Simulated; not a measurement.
# Cd2Hg2O4, PBEsol: a self-consistent calculation at fixed positions

Program: an electronic-structure code (development build), plane waves with its own PAW datasets. The cell is disordered. It was generated, and needn't be a real material.

## Input

Lengths are in Å, energies in eV and positions fractional. Keys for the starting density, mixing and convergence are left out.

```yaml
crystal:
  lattice:
    - [5.204396, -0.606116, -0.608831]
    - [-1.284247, 5.448359, 0.27717]
    - [-0.236259, -0.121709, 4.536177]
  atoms:
    - { symbol: Cd, position: [0.282745, 0.51647, 0.090247] }
    - { symbol: Cd, position: [0.758639, 0.450522, 0.671283] }
    - { symbol: Hg, position: [0.042768, 0.858083, 0.300981] }
    - { symbol: Hg, position: [0.541909, 0.866607, 0.649012] }
    - { symbol: O, position: [0.622912, 0.307245, 0.150916] }
    - { symbol: O, position: [0.002409, 0.096255, 0.862406] }
    - { symbol: O, position: [0.055898, 0.25482, 0.483165] }
    - { symbol: O, position: [0.653612, 0.979549, 0.165462] }
kpoints:
  mp_grid: { grid: [4, 4, 4], shift: [0.5, 0.5, 0.0] }
magnetization:
  spin_polarized: false
scf:
  occupations: { method: fermi_dirac }
  lower_state_search: "off"
hamiltonian:
  pseudopotentials: { kind: paw }
  xc: pbesol
basis:
  ecutwfc: 420
```

## Result

- Free energy: -45935.5927 eV per cell, -5741.9491 eV per atom (its zero depends on the PAW datasets)
- Energy extrapolated to zero smearing: -45935.5344 eV per cell
- Valence electrons: 104
- k-points at the start of the run: 32
- Spin: not polarised

Electrons near each atom are the smooth valence density's integral over a sphere (radii in Å: Cd 1.40, Hg 1.40, O 0.95). The spheres may overlap, only waves up to 11 Å⁻¹ are summed, and the values aren't ionic charges.

| Atom | Electrons |
|---|---|
| Cd 1 | 18.57 |
| Cd 2 | 18.57 |
| Hg 3 | 18.52 |
| Hg 4 | 18.54 |
| O 5 | 5.34 |
| O 6 | 5.35 |
| O 7 | 5.35 |
| O 8 | 5.36 |

Long-wave Fourier components of the smooth valence density, as its integral over the cell times exp(-iG·r), in electrons:

| h k l | d, Å | Re | Im |
|---|---|---|---|
| 0 1 0 | 5.262 | -3.89 | 9.22 |
| 1 0 0 | 4.889 | 0.99 | 6.35 |
| 0 0 1 | 4.482 | -4.50 | -2.06 |
| 1 -1 0 | 4.414 | -3.53 | 8.22 |
| 1 0 -1 | 3.606 | 17.4 | -1.43 |
| 0 1 -1 | 3.451 | -14.8 | -0.58 |
| 0 1 1 | 3.375 | -4.54 | -10.2 |
| 1 -1 -1 | 3.365 | 8.02 | 21.1 |
| 1 1 0 | 3.092 | 10.3 | -1.35 |
| 1 0 1 | 3.067 | -23.1 | -25.1 |
| 1 -1 1 | 2.963 | 1.25 | 2.91 |
| 1 -2 0 | 2.742 | 7.02 | 6.47 |
| 1 1 -1 | 2.695 | -24.6 | 35.5 |
| 0 2 0 | 2.631 | 16.5 | 26.6 |

This state isn't known to be the ground state.
